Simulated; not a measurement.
# Sr2In2S4O2, HSE06: a self-consistent calculation at fixed positions

Program: an electronic-structure code (development build), plane waves with its own PAW datasets. The cell is a known structure type with other elements put in, at an estimated volume. It was generated, and needn't be a real material.

## Input

Lengths are in Å, energies in eV and positions fractional. Keys for the starting density, mixing and convergence are left out.

```yaml
crystal:
  lattice:
    - [4.085619, 0.0, 0.0]
    - [0.0, 4.070145, 0.0]
    - [0.0, 0.0, 12.69647]
  atoms:
    - { symbol: Sr, position: [0.25, 0.25, 0.09806] }
    - { symbol: Sr, position: [0.75, 0.75, 0.90194] }
    - { symbol: In, position: [0.25, 0.25, 0.60783] }
    - { symbol: In, position: [0.75, 0.75, 0.39217] }
    - { symbol: S, position: [0.25, 0.25, 0.4116] }
    - { symbol: S, position: [0.75, 0.75, 0.5884] }
    - { symbol: S, position: [0.25, 0.25, 0.7909] }
    - { symbol: S, position: [0.75, 0.75, 0.2091] }
    - { symbol: O, position: [0.75, 0.25, 0.0] }
    - { symbol: O, position: [0.25, 0.75, 0.0] }
kpoints:
  mp_grid: { grid: [3, 3, 1], shift: [0, 0, 0] }
magnetization:
  spin_polarized: false
scf:
  occupations: { method: fermi_dirac }
hamiltonian:
  pseudopotentials: { kind: paw }
  xc: hse06
basis:
  ecutwfc: 420
```

## Result

The hybrid ran on the mesh above. Its free energy and density were then corrected to a 5×5×2 mesh, by adding the change that a PBE run showed between the two meshes.

- Free energy: -23046.7043 eV per cell, -2304.6704 eV per atom (its zero depends on the PAW datasets)
- Valence electrons: 82
- k-points at the start of the run: 4
- Spin: not polarised

Electrons near each atom are the smooth valence density's integral over a sphere (radii in Å: Sr 1.40, In 1.40, S 1.32, O 0.95). The spheres may overlap, only waves up to 11 Å⁻¹ are summed, and the values aren't ionic charges.

| Atom | Electrons |
|---|---|
| Sr 1 | 8.17 |
| Sr 2 | 8.17 |
| In 3 | 11.40 |
| In 4 | 11.40 |
| S 5 | 5.30 |
| S 6 | 5.30 |
| S 7 | 5.27 |
| S 8 | 5.27 |
| O 9 | 5.55 |
| O 10 | 5.55 |

Long-wave Fourier components of the smooth valence density, as its integral over the cell times exp(-iG·r), in electrons:

| h k l | d, Å | Re | Im |
|---|---|---|---|
| 0 0 1 | 12.697 | 1.11 | 0.00 |
| 0 0 2 | 6.348 | 17.3 | 0.00 |
| 0 0 3 | 4.232 | 10.6 | 0.00 |
| 1 0 1 | 3.889 | 7.66 | 0.00 |
| 1 0 -1 | 3.889 | -7.66 | 0.00 |
| 0 1 1 | 3.876 | 7.65 | 0.00 |
| 0 1 -1 | 3.876 | -7.65 | 0.00 |
| 1 0 2 | 3.436 | -17.6 | 0.00 |
| 1 0 -2 | 3.436 | 17.6 | 0.00 |
| 0 1 2 | 3.426 | -17.6 | 0.00 |
| 0 1 -2 | 3.426 | 17.6 | 0.00 |
| 0 0 4 | 3.174 | -13.0 | 0.00 |
| 1 0 3 | 2.939 | -4.46 | 0.00 |
| 1 0 -3 | 2.939 | 4.46 | 0.00 |

This state isn't known to be the ground state.
